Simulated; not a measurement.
# Sr2Fe2O4, PBE +U: a self-consistent calculation at fixed positions

Program: an electronic-structure code (development build), plane waves with its own PAW datasets. The cell is a slab in vacuum. It was generated, and needn't be a real material.

## Input

Lengths are in Å, energies in eV and positions fractional. Keys for the starting density, mixing and convergence are left out.

```yaml
crystal:
  lattice:
    - [5.292508, 0.0, 0.0]
    - [-0.011272, -3.993603, 0.0]
    - [0.0, 0.0, 21.11436]
  atoms:
    - { symbol: Sr, position: [0.657447, 0.491199, 0.4066378] }
    - { symbol: Sr, position: [0.998288, 0.51269, 0.53030037] }
    - { symbol: Fe, position: [0.092962, 0.970336, 0.40256963] }
    - { symbol: Fe, position: [0.533769, 0.037816, 0.53651579] }
    - { symbol: O, position: [0.807182, 0.974611, 0.46483422] }
    - { symbol: O, position: [0.306651, 0.99602, 0.59743038] }
    - { symbol: O, position: [0.147462, 0.533022, 0.41969318] }
    - { symbol: O, position: [0.575138, 0.53477, 0.52165619] }
kpoints:
  mp_grid: { grid: [4, 5, 1], shift: [0.5, 0.0, 0.0] }
magnetization:
  spin_polarized: true
scf:
  occupations: { method: fermi_dirac }
hamiltonian:
  pseudopotentials: { kind: paw }
  xc: pbe
  hubbard:
    projectors: all-electron-ortho-atomic
    sites: [{ species: Fe, l: d, u_eff: 3.41 }]
efield:
  axis: 3
  dipole_correction: true
  amplitude: -0.148
basis:
  ecutwfc: 420
```

## Result

- Free energy: -18317.2539 eV per cell, -2289.6567 eV per atom (its zero depends on the PAW datasets)
- Energy extrapolated to zero smearing: -18317.2277 eV per cell
- Valence electrons: 76
- k-points at the start of the run: 10
- Spin: collinear
- Total spin moment of the cell: about 6.4 μB

Electrons near each atom are the smooth valence density's integral over a sphere (radii in Å: Sr 1.40, Fe 1.40, O 0.95). The spheres may overlap, only waves up to 11 Å⁻¹ are summed, and the values aren't ionic charges. The spin moments are the program's own, from other spheres that don't overlap.

| Atom | Electrons | Spin moment, μB |
|---|---|---|
| Sr 1 | 8.14 | -0.01 |
| Sr 2 | 8.16 | 0.00 |
| Fe 3 | 15.69 | 2.78 |
| Fe 4 | 15.93 | 2.60 |
| O 5 | 5.69 | 0.03 |
| O 6 | 5.53 | 0.09 |
| O 7 | 5.67 | 0.04 |
| O 8 | 5.67 | -0.02 |

Long-wave Fourier components of the smooth valence density, as its integral over the cell times exp(-iG·r), in electrons:

| h k l | d, Å | Re | Im |
|---|---|---|---|
| 0 0 1 | 21.114 | -68.0 | -8.92 |
| 0 0 2 | 10.557 | 47.3 | 13.1 |
| 0 0 3 | 7.038 | -21.7 | -10.1 |
| 1 0 0 | 5.293 | -0.23 | -0.67 |
| 0 0 4 | 5.279 | -0.45 | 1.14 |
| 1 0 1 | 5.134 | 1.51 | -11.2 |
| 1 0 -1 | 5.134 | 1.64 | 9.20 |
| 1 0 2 | 4.731 | -4.69 | 22.7 |
| 1 0 -2 | 4.731 | -5.31 | -12.1 |
| 1 0 3 | 4.230 | 8.20 | -30.2 |
| 1 0 -3 | 4.230 | 9.68 | 9.41 |
| 0 0 5 | 4.223 | 13.3 | 10.6 |
| 0 1 0 | 3.994 | 13.1 | 2.74 |
| 0 1 1 | 3.924 | -8.88 | -0.85 |

This state isn't known to be the ground state.
